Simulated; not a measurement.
# BaAg2S2, r2SCAN: a self-consistent calculation at fixed positions

Program: an electronic-structure code (development build), plane waves with its own PAW datasets. The cell matches entry 1509711 of the Crystallography Open Database, at 0.975 times its volume per atom.

## Input

Lengths are in Å, energies in eV and positions fractional. Keys for the starting density, mixing and convergence are left out.

```yaml
crystal:
  lattice:
    - [4.348415, 0.0, 0.0]
    - [-2.174208, 3.765841, 0.0]
    - [0.0, 0.0, 7.132353]
  atoms:
    - { symbol: Ba, position: [0.0, 0.0, 0.0] }
    - { symbol: Ag, position: [0.3333, 0.6667, 0.6225] }
    - { symbol: Ag, position: [0.6667, 0.3333, 0.3775] }
    - { symbol: S, position: [0.3333, 0.6667, 0.2529] }
    - { symbol: S, position: [0.6667, 0.3333, 0.7471] }
kpoints:
  mp_grid: { grid: [5, 5, 3], shift: [0.0, 0.0, 0.0] }
magnetization:
  spin_polarized: false
scf:
  occupations: { method: fermi_dirac, width: 0.0167 }
  lower_state_search: "off"
hamiltonian:
  pseudopotentials: { kind: paw }
  xc: r2scan
basis:
  ecutwfc: 500
```

## Result

- Free energy: -22989.2130 eV per cell, -4597.8426 eV per atom (its zero depends on the PAW datasets)
- Energy extrapolated to zero smearing: -22989.2130 eV per cell
- Valence electrons: 60
- k-points at the start of the run: 24
- Spin: not polarised

Electrons near each atom are the smooth valence density's integral over a sphere (radii in Å: Ba 1.40, Ag 1.40, S 1.32). The spheres may overlap, only waves up to 11 Å⁻¹ are summed, and the values aren't ionic charges.

| Atom | Electrons |
|---|---|
| Ba 1 | 7.40 |
| Ag 2 | 18.02 |
| Ag 3 | 18.02 |
| S 4 | 5.38 |
| S 5 | 5.38 |

Long-wave Fourier components of the smooth valence density, as its integral over the cell times exp(-iG·r), in electrons:

| h k l | d, Å | Re | Im |
|---|---|---|---|
| 0 0 1 | 7.132 | -17.4 | 0.00 |
| 0 1 0 | 3.766 | -13.3 | 0.00 |
| 1 0 0 | 3.766 | -13.3 | 0.00 |
| 1 -1 0 | 3.766 | -13.3 | 0.00 |
| 0 0 2 | 3.566 | -1.51 | 0.00 |
| 0 1 1 | 3.330 | 2.92 | 0.00 |
| 0 1 -1 | 3.330 | 24.7 | 0.00 |
| 1 0 1 | 3.330 | 24.7 | 0.00 |
| 1 0 -1 | 3.330 | 2.92 | 0.00 |
| 1 -1 1 | 3.330 | 2.94 | 0.00 |
| 1 -1 -1 | 3.330 | 24.7 | 0.00 |
| 0 1 2 | 2.589 | 23.6 | 0.00 |
| 0 1 -2 | 2.589 | -15.3 | 0.00 |
| 1 0 2 | 2.589 | -15.3 | 0.00 |

This state isn't known to be the ground state.
